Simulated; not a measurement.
# LuRb2O4Br, a composed functional: a self-consistent calculation at fixed positions

Program: an electronic-structure code (development build), plane waves with its own PAW datasets. The cell is a known structure type with other elements put in, at an estimated volume, with no exact symmetry. It was generated, and needn't be a real material.

## Input

Lengths are in Å, energies in eV and positions fractional. Keys for the starting density, mixing and convergence are left out.

```yaml
crystal:
  lattice:
    - [3.97815519, 0.01543384, -0.04560376]
    - [0.01543384, 4.08483818, -0.00250557]
    - [-0.10828763, -0.00594974, 9.15251119]
  atoms:
    - { symbol: Lu, position: [0.001603, 0.011312, 0.99393] }
    - { symbol: Rb, position: [0.497713, 0.497991, 0.729757] }
    - { symbol: Rb, position: [0.491987, 0.489733, 0.27498] }
    - { symbol: O, position: [0.503979, 0.996399, 0.851743] }
    - { symbol: O, position: [0.992903, 0.500621, 0.855447] }
    - { symbol: O, position: [0.503953, 0.007765, 0.143227] }
    - { symbol: O, position: [0.997931, 0.498154, 0.146528] }
    - { symbol: Br, position: [0.992081, 0.004757, 0.499753] }
kpoints:
  mp_grid: { grid: [5, 5, 2], shift: [0.5, 0.0, 0.5] }
magnetization:
  spin_polarized: false
scf:
  occupations: { method: methfessel_paxton, width: 0.0101 }
  lower_state_search: "off"
hamiltonian:
  pseudopotentials: { kind: paw }
  xc: { exchange: { pbe: 0.51, slater: 0.49 }, correlation: lda }
basis:
  ecutwfc: 420
```

## Result

- Free energy: -26159.0174 eV per cell, -3269.8772 eV per atom (its zero depends on the PAW datasets)
- Energy extrapolated to zero smearing: -26159.0174 eV per cell
- Valence electrons: 74
- k-points at the start of the run: 25
- Spin: not polarised

Electrons near each atom are the smooth valence density's integral over a sphere (radii in Å: Lu 1.40, Rb 1.40, O 0.95, Br 1.40). The spheres may overlap, only waves up to 11 Å⁻¹ are summed, and the values aren't ionic charges.

| Atom | Electrons |
|---|---|
| Lu 1 | 22.78 |
| Rb 2 | 7.71 |
| Rb 3 | 7.68 |
| O 4 | 5.49 |
| O 5 | 5.49 |
| O 6 | 5.46 |
| O 7 | 5.46 |
| Br 8 | 5.96 |

Long-wave Fourier components of the smooth valence density, as its integral over the cell times exp(-iG·r), in electrons:

| h k l | d, Å | Re | Im |
|---|---|---|---|
| 0 0 1 | 9.151 | 29.2 | 1.00 |
| 0 0 2 | 4.575 | 7.90 | 1.90 |
| 0 1 0 | 4.085 | 12.7 | -2.15 |
| 1 0 0 | 3.977 | 12.7 | 0.20 |
| 0 1 -1 | 3.732 | 17.1 | -2.10 |
| 0 1 1 | 3.728 | 16.0 | -0.47 |
| 1 0 -1 | 3.679 | 16.9 | -0.56 |
| 1 0 1 | 3.617 | 16.2 | 0.55 |
| 0 0 3 | 3.050 | 1.28 | 1.58 |
| 0 1 -2 | 3.049 | 28.6 | -1.97 |
| 0 1 2 | 3.045 | 28.1 | -0.01 |
| 1 0 -2 | 3.037 | 28.4 | -1.08 |
| 1 0 2 | 2.968 | 27.7 | 1.28 |
| 1 1 0 | 2.861 | 9.84 | -0.70 |

This state isn't known to be the ground state.
